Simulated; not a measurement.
# F6NaMnRb2, a composed functional: a self-consistent calculation at fixed positions

Program: an electronic-structure code (development build), plane waves with its own PAW datasets. The cell is a known structure type with other elements put in, at an estimated volume. It was generated, and needn't be a real material.

## Input

Lengths are in Å, energies in eV and positions fractional. Keys for the starting density, mixing and convergence are left out.

```yaml
crystal:
  lattice:
    - [0.0, 4.425353, 4.425353]
    - [4.425353, 0.0, 4.425353]
    - [4.425353, 4.425353, 0.0]
  atoms:
    - { symbol: F, position: [0.785, 0.215, 0.215] }
    - { symbol: F, position: [0.215, 0.785, 0.215] }
    - { symbol: F, position: [0.215, 0.785, 0.785] }
    - { symbol: F, position: [0.785, 0.215, 0.785] }
    - { symbol: F, position: [0.215, 0.215, 0.785] }
    - { symbol: F, position: [0.785, 0.785, 0.215] }
    - { symbol: Na, position: [0.5, 0.5, 0.5] }
    - { symbol: Mn, position: [0.0, 0.0, 0.0] }
    - { symbol: Rb, position: [0.25, 0.25, 0.25] }
    - { symbol: Rb, position: [0.75, 0.75, 0.75] }
kpoints:
  mp_grid: { grid: [2, 2, 2], shift: [0, 0, 0] }
magnetization:
  spin_polarized: false
scf:
  occupations: { method: fermi_dirac }
hamiltonian:
  pseudopotentials: { kind: paw }
  xc: { exchange: pbe, correlation: pbe, exx: { coeff: 0.075 } }
basis:
  ecutwfc: 420
```

## Result

The hybrid ran on the mesh above. Its free energy and density were then corrected to a 4×4×4 mesh, by adding the change that a PBE run showed between the two meshes.

- Free energy: -16779.1673 eV per cell, -1677.9167 eV per atom (its zero depends on the PAW datasets)
- Valence electrons: 84
- k-points at the start of the run: 3
- Spin: not polarised

Electrons near each atom are the smooth valence density's integral over a sphere (radii in Å: F 0.96, Na 1.40, Mn 1.40, Rb 1.40). The spheres may overlap, only waves up to 11 Å⁻¹ are summed, and the values aren't ionic charges.

| Atom | Electrons |
|---|---|
| F 1 | 6.71 |
| F 2 | 6.71 |
| F 3 | 6.71 |
| F 4 | 6.71 |
| F 5 | 6.71 |
| F 6 | 6.71 |
| Na 7 | 8.17 |
| Mn 8 | 15.53 |
| Rb 9 | 7.44 |
| Rb 10 | 7.44 |

Long-wave Fourier components of the smooth valence density, as the integral over the cell of the density times exp(-iG·r), in electrons:

| h k l | d, Å | Re | Im |
|---|---|---|---|
| 0 0 1 | 5.110 | 13.6 | 0.00 |
| 0 1 0 | 5.110 | 13.6 | 0.00 |
| 1 0 0 | 5.110 | 13.6 | 0.00 |
| 1 1 1 | 5.110 | 13.6 | 0.00 |
| 0 1 1 | 4.425 | 21.6 | 0.00 |
| 1 0 1 | 4.425 | 21.6 | 0.00 |
| 1 1 0 | 4.425 | 21.6 | 0.00 |
| 0 1 -1 | 3.129 | 16.8 | 0.00 |
| 1 0 -1 | 3.129 | 16.8 | 0.00 |
| 1 1 2 | 3.129 | 16.8 | 0.00 |
| 1 2 1 | 3.129 | 16.8 | 0.00 |
| 1 -1 0 | 3.129 | 16.8 | 0.00 |
| 2 1 1 | 3.129 | 16.8 | 0.00 |
| 1 1 -1 | 2.669 | 1.33 | 0.00 |

This state isn't known to be the ground state. Spin polarisation was switched off, and a magnetic state may lie much lower.
